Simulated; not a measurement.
# S6P2Tl2, r2SCAN: a self-consistent calculation at fixed positions

Program: an electronic-structure code (development build), plane waves with its own PAW datasets. The cell is a known structure type with other elements put in, at an estimated volume, with no exact symmetry. It was generated, and needn't be a real material.

## Input

Lengths are in Å, energies in eV and positions fractional. Keys for the starting density, mixing and convergence are left out.

```yaml
crystal:
  lattice:
    - [0.0386966, 6.84109538, -0.02288343]
    - [3.84860693, -3.41325332, 4.42660206]
    - [3.87767012, 3.45778879, -4.41812948]
  atoms:
    - { symbol: S, position: [0.507843, 0.310997, 0.298527] }
    - { symbol: S, position: [0.490231, 0.695128, 0.691245] }
    - { symbol: P, position: [0.345066, 0.341167, 0.657567] }
    - { symbol: P, position: [0.656015, 0.662188, 0.333997] }
    - { symbol: Tl, position: [0.00868, 0.733374, 0.723841] }
    - { symbol: Tl, position: [0.004811, 0.257339, 0.253722] }
    - { symbol: S, position: [0.467002, 0.220624, 0.769608] }
    - { symbol: S, position: [0.985384, 0.235665, 0.780864] }
    - { symbol: S, position: [0.532724, 0.775744, 0.225283] }
    - { symbol: S, position: [0.014921, 0.779896, 0.219898] }
kpoints:
  mp_grid: { grid: [4, 3, 3], shift: [0.5, 0.0, 0.5] }
magnetization:
  spin_polarized: false
scf:
  occupations: { method: fermi_dirac, width: 0.0398 }
  lower_state_search: "off"
hamiltonian:
  pseudopotentials: { kind: paw }
  xc: r2scan
basis:
  ecutwfc: 500
```

## Result

- Free energy: -29874.1323 eV per cell, -2987.4132 eV per atom (its zero depends on the PAW datasets)
- Energy extrapolated to zero smearing: -29874.1323 eV per cell
- Valence electrons: 72
- k-points at the start of the run: 18
- Spin: not polarised

Electrons near each atom are the smooth valence density's integral over a sphere (radii in Å: S 1.32, P 1.39, Tl 1.40). The spheres may overlap, only waves up to 11 Å⁻¹ are summed, and the values aren't ionic charges.

| Atom | Electrons |
|---|---|
| S 1 | 5.64 |
| S 2 | 5.64 |
| P 3 | 5.91 |
| P 4 | 6.06 |
| Tl 5 | 11.14 |
| Tl 6 | 11.15 |
| S 7 | 5.53 |
| S 8 | 5.51 |
| S 9 | 5.60 |
| S 10 | 5.53 |

Long-wave Fourier components of the smooth valence density, as the integral over the cell of the density times exp(-iG·r), in electrons:

| h k l | d, Å | Re | Im |
|---|---|---|---|
| 0 1 0 | 5.819 | -5.94 | 0.02 |
| 0 0 1 | 5.806 | -5.84 | -0.33 |
| 1 -1 1 | 5.424 | 8.32 | -1.03 |
| 1 0 0 | 5.388 | 7.88 | -0.92 |
| 1 0 1 | 5.151 | 10.1 | 0.24 |
| 1 -1 0 | 5.093 | 8.44 | 0.29 |
| 0 1 -1 | 4.411 | 8.56 | -0.70 |
| 0 1 1 | 3.863 | -2.68 | -1.84 |
| 2 -1 1 | 3.420 | 12.9 | -0.48 |
| 1 -1 2 | 3.356 | -2.44 | -0.10 |
| 1 -2 1 | 3.345 | -1.57 | -0.10 |
| 1 1 0 | 3.344 | -1.04 | -0.09 |
| 1 0 -1 | 3.324 | -1.98 | 0.20 |
| 1 0 2 | 3.158 | -11.6 | -1.01 |

This state isn't known to be the ground state.
